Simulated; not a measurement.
# B8Mg2, r2SCAN: a self-consistent calculation at fixed positions

Program: an electronic-structure code (development build), plane waves with its own PAW datasets. The cell is a known structure type with other elements put in, then strained and with its atoms displaced. It was generated, and needn't be a real material.

## Input

Lengths are in Å, energies in eV and positions fractional. Keys for the starting density, mixing and convergence are left out.

```yaml
crystal:
  lattice:
    - [4.119994, -2.3e-05, -0.000217]
    - [-2.3e-05, 4.073528, 0.000298]
    - [-0.907921, 0.000441, 5.960119]
  atoms:
    - { symbol: B, position: [0.746791, 0.298766, 0.752643] }
    - { symbol: B, position: [0.255901, 0.819515, 0.760497] }
    - { symbol: B, position: [0.265204, 0.704585, 0.256552] }
    - { symbol: B, position: [0.758664, 0.198533, 0.248897] }
    - { symbol: B, position: [0.599857, 0.893308, 0.396935] }
    - { symbol: B, position: [0.406105, 0.381145, 0.104533] }
    - { symbol: B, position: [0.400026, 0.124302, 0.59322] }
    - { symbol: B, position: [0.616545, 0.60695, 0.900969] }
    - { symbol: Mg, position: [0.99409, 0.988233, 0.992679] }
    - { symbol: Mg, position: [0.995778, 0.495839, 0.488544] }
kpoints:
  mp_grid: { grid: [5, 5, 3], shift: [0.0, 0.0, 0.0] }
magnetization:
  spin_polarized: false
scf:
  occupations: { method: fermi_dirac, width: 0.0286 }
  lower_state_search: "off"
hamiltonian:
  pseudopotentials: { kind: paw }
  xc: r2scan
basis:
  ecutwfc: 500
```

## Result

- Free energy: -5088.9946 eV per cell, -508.8995 eV per atom (its zero depends on the PAW datasets)
- Energy extrapolated to zero smearing: -5088.9901 eV per cell
- Valence electrons: 44
- k-points at the start of the run: 38
- Spin: not polarised

Electrons near each atom are the smooth valence density's integral over a sphere (radii in Å: B 1.15, Mg 1.40). The spheres may overlap, only waves up to 11 Å⁻¹ are summed, and the values aren't ionic charges.

| Atom | Electrons |
|---|---|
| B 1 | 2.96 |
| B 2 | 2.82 |
| B 3 | 2.94 |
| B 4 | 2.96 |
| B 5 | 3.03 |
| B 6 | 2.89 |
| B 7 | 2.95 |
| B 8 | 2.95 |
| Mg 9 | 9.80 |
| Mg 10 | 9.66 |

Long-wave Fourier components of the smooth valence density, as its integral over the cell times exp(-iG·r), in electrons:

| h k l | d, Å | Re | Im |
|---|---|---|---|
| 0 0 1 | 5.960 | 0.07 | -0.43 |
| 0 1 0 | 4.074 | 0.27 | 0.03 |
| 1 0 0 | 4.073 | 9.67 | 0.77 |
| 1 0 -1 | 3.627 | 0.23 | 0.33 |
| 0 1 1 | 3.363 | 11.0 | 1.74 |
| 0 1 -1 | 3.363 | 10.9 | -0.01 |
| 1 0 1 | 3.149 | 0.06 | 0.23 |
| 0 0 2 | 2.980 | 10.1 | 2.09 |
| 1 1 0 | 2.880 | 2.87 | 0.14 |
| 1 -1 0 | 2.880 | -2.85 | -0.52 |
| 1 -1 -1 | 2.709 | 12.7 | -1.36 |
| 1 1 -1 | 2.709 | 13.2 | 0.23 |
| 1 0 -2 | 2.599 | 14.5 | -1.26 |
| 1 1 1 | 2.491 | 16.8 | 1.59 |

This state isn't known to be the ground state.
